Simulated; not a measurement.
# VF3K, r2SCAN +U: a self-consistent calculation at fixed positions

Program: an electronic-structure code (development build), plane waves with its own PAW datasets. The cell is strained, with displaced atoms. It was generated, and needn't be a real material.

## Input

Lengths are in Å, energies in eV and positions fractional. Keys for the starting density, mixing and convergence are left out.

```yaml
crystal:
  lattice:
    - [4.213955, -0.004299, 0.027186]
    - [-0.004299, 4.311176, 0.04821]
    - [0.027186, 0.04821, 4.139845]
  atoms:
    - { symbol: V, position: [0.498702, 0.483826, 0.487723] }
    - { symbol: F, position: [0.51022, 0.501907, 0.056129] }
    - { symbol: F, position: [0.022974, 0.492949, 0.542723] }
    - { symbol: F, position: [0.450475, 0.053391, 0.524462] }
    - { symbol: K, position: [0.018421, 0.017025, 0.967059] }
kpoints:
  mp_grid: { grid: [4, 4, 4], shift: [0.5, 0.5, 0.5] }
magnetization:
  spin_polarized: true
scf:
  occupations: { method: fermi_dirac }
hamiltonian:
  pseudopotentials: { kind: paw }
  xc: r2scan
  hubbard: { projectors: atomic, sites: [{ species: V, l: d, u_eff: 3.78 }] }
basis:
  ecutwfc: 500
```

## Result

- Free energy: -6892.7324 eV per cell, -1378.5465 eV per atom (its zero depends on the PAW datasets)
- Energy extrapolated to zero smearing: -6892.7324 eV per cell
- Valence electrons: 43
- k-points at the start of the run: 32
- Spin: collinear
- Total spin moment of the cell: about 3.0 μB

Electrons near each atom are the smooth valence density's integral over a sphere (radii in Å: V 1.40, F 0.96, K 1.40). The spheres may overlap, only waves up to 11 Å⁻¹ are summed, and the values aren't ionic charges. The spin moments are the program's own, from other spheres that don't overlap.

| Atom | Electrons | Spin moment, μB |
|---|---|---|
| V 1 | 12.75 | 2.00 |
| F 2 | 6.83 | 0.03 |
| F 3 | 6.77 | 0.01 |
| F 4 | 6.79 | 0.02 |
| K 5 | 7.83 | 0.00 |

Eigenvalues of the Hubbard occupation matrices (spin up; spin down):

- V 1 3d: 0.19 0.22 0.99 1.00 1.00; 0.07 0.08 0.09 0.17 0.20

Long-wave Fourier components of the smooth valence density, as its integral over the cell times exp(-iG·r), in electrons:

| h k l | d, Å | Re | Im |
|---|---|---|---|
| 0 1 0 | 4.310 | -10.3 | -4.03 |
| 1 0 0 | 4.214 | -9.69 | -3.28 |
| 0 0 1 | 4.139 | -10.1 | 1.02 |
| 0 1 1 | 3.020 | 8.63 | 5.41 |
| 1 -1 0 | 3.017 | 9.08 | -3.46 |
| 1 1 0 | 3.010 | 7.74 | 0.08 |
| 1 0 1 | 2.972 | 8.62 | 6.52 |
| 0 1 -1 | 2.952 | 7.67 | -0.48 |
| 1 0 -1 | 2.934 | 7.14 | -1.92 |
| 1 1 1 | 2.464 | 10.8 | -6.12 |
| 1 -1 -1 | 2.446 | 9.73 | 5.72 |
| 1 -1 1 | 2.430 | 9.79 | -0.85 |
| 1 1 -1 | 2.405 | 10.6 | 0.86 |
| 0 2 0 | 2.155 | 21.6 | -1.89 |

This state isn't known to be the ground state.
